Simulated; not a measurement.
# Tl4Sc12B4, a composed functional: a self-consistent calculation at fixed positions

Program: an electronic-structure code (development build), plane waves with its own PAW datasets. The cell is a crystal's, with a point defect. It was generated, and needn't be a real material.

## Input

Lengths are in Å, energies in eV and positions fractional. Keys for the starting density, mixing and convergence are left out.

```yaml
crystal:
  lattice:
    - [9.320817, 0.084041, 0.139536]
    - [0.084041, 8.941068, 0.199102]
    - [0.069768, 0.099551, 4.563556]
  atoms:
    - { symbol: Tl, position: [0.985906, 0.021836, 0.995209] }
    - { symbol: Tl, position: [0.987664, 0.492873, 0.983437] }
    - { symbol: Tl, position: [0.501974, 0.989088, 0.971544] }
    - { symbol: Sc, position: [0.468703, 0.498978, 0.988485] }
    - { symbol: Sc, position: [0.993048, 0.26074, 0.5058] }
    - { symbol: Sc, position: [0.025707, 0.749949, 0.512032] }
    - { symbol: Tl, position: [0.477941, 0.239097, 0.486046] }
    - { symbol: Sc, position: [0.470825, 0.767247, 0.529212] }
    - { symbol: Sc, position: [0.242354, 0.999704, 0.493378] }
    - { symbol: Sc, position: [0.242884, 0.484116, 0.498947] }
    - { symbol: Sc, position: [0.739812, 0.997414, 0.445389] }
    - { symbol: Sc, position: [0.72515, 0.469798, 0.491392] }
    - { symbol: Sc, position: [0.26487, 0.263113, 0.943873] }
    - { symbol: Sc, position: [0.249582, 0.768638, 0.977095] }
    - { symbol: Sc, position: [0.767071, 0.273424, 0.997988] }
    - { symbol: Sc, position: [0.735109, 0.745756, 0.001944] }
    - { symbol: B, position: [0.25776, 0.2337, 0.474055] }
    - { symbol: B, position: [0.258093, 0.756392, 0.538384] }
    - { symbol: B, position: [0.73028, 0.245978, 0.476825] }
    - { symbol: B, position: [0.747061, 0.757577, 0.507663] }
kpoints:
  mp_grid: { grid: [2, 2, 4], shift: [0.5, 0.5, 0.0] }
magnetization:
  spin_polarized: false
scf:
  occupations: { method: fermi_dirac }
  lower_state_search: "off"
hamiltonian:
  pseudopotentials: { kind: paw }
  xc: { exchange: r2scan, correlation: pbe }
basis:
  ecutwfc: 500
```

## Result

- Free energy: -72139.4946 eV per cell, -3606.9747 eV per atom (its zero depends on the PAW datasets)
- Energy extrapolated to zero smearing: -72139.2721 eV per cell
- Valence electrons: 196
- k-points at the start of the run: 8
- Spin: not polarised

Electrons near each atom are the smooth valence density's integral over a sphere (radii in Å: Tl 1.40, Sc 1.40, B 1.15). The spheres may overlap, only waves up to 11 Å⁻¹ are summed, and the values aren't ionic charges.

| Atom | Electrons |
|---|---|
| Tl 1 | 11.45 |
| Tl 2 | 11.48 |
| Tl 3 | 11.47 |
| Sc 4 | 9.47 |
| Sc 5 | 9.53 |
| Sc 6 | 9.55 |
| Tl 7 | 11.65 |
| Sc 8 | 9.84 |
| Sc 9 | 9.84 |
| Sc 10 | 9.70 |
| Sc 11 | 9.72 |
| Sc 12 | 9.80 |
| Sc 13 | 9.77 |
| Sc 14 | 9.82 |
| Sc 15 | 9.73 |
| Sc 16 | 9.58 |
| B 17 | 3.29 |
| B 18 | 3.37 |
| B 19 | 3.16 |
| B 20 | 2.86 |

Long-wave Fourier components of the smooth valence density, as its integral over the cell times exp(-iG·r), in electrons:

| h k l | d, Å | Re | Im |
|---|---|---|---|
| 1 0 0 | 9.316 | -2.41 | -4.78 |
| 0 1 0 | 8.934 | 2.38 | -5.83 |
| 1 1 0 | 6.505 | -0.65 | -1.88 |
| 1 -1 0 | 6.393 | -6.42 | 1.55 |
| 2 0 0 | 4.658 | -5.37 | 6.36 |
| 0 0 1 | 4.559 | -6.54 | 5.76 |
| 0 2 0 | 4.467 | -6.54 | 11.4 |
| 2 1 0 | 4.160 | 9.61 | -2.62 |
| 1 0 1 | 4.144 | 10.9 | 4.00 |
| 0 1 1 | 4.134 | -3.26 | 0.55 |
| 2 -1 0 | 4.101 | -4.08 | -0.71 |
| 1 2 0 | 4.055 | 1.77 | 0.69 |
| 1 0 -1 | 4.048 | -3.79 | 5.36 |
| 1 -2 0 | 4.001 | 2.61 | 5.76 |

This state isn't known to be the ground state.
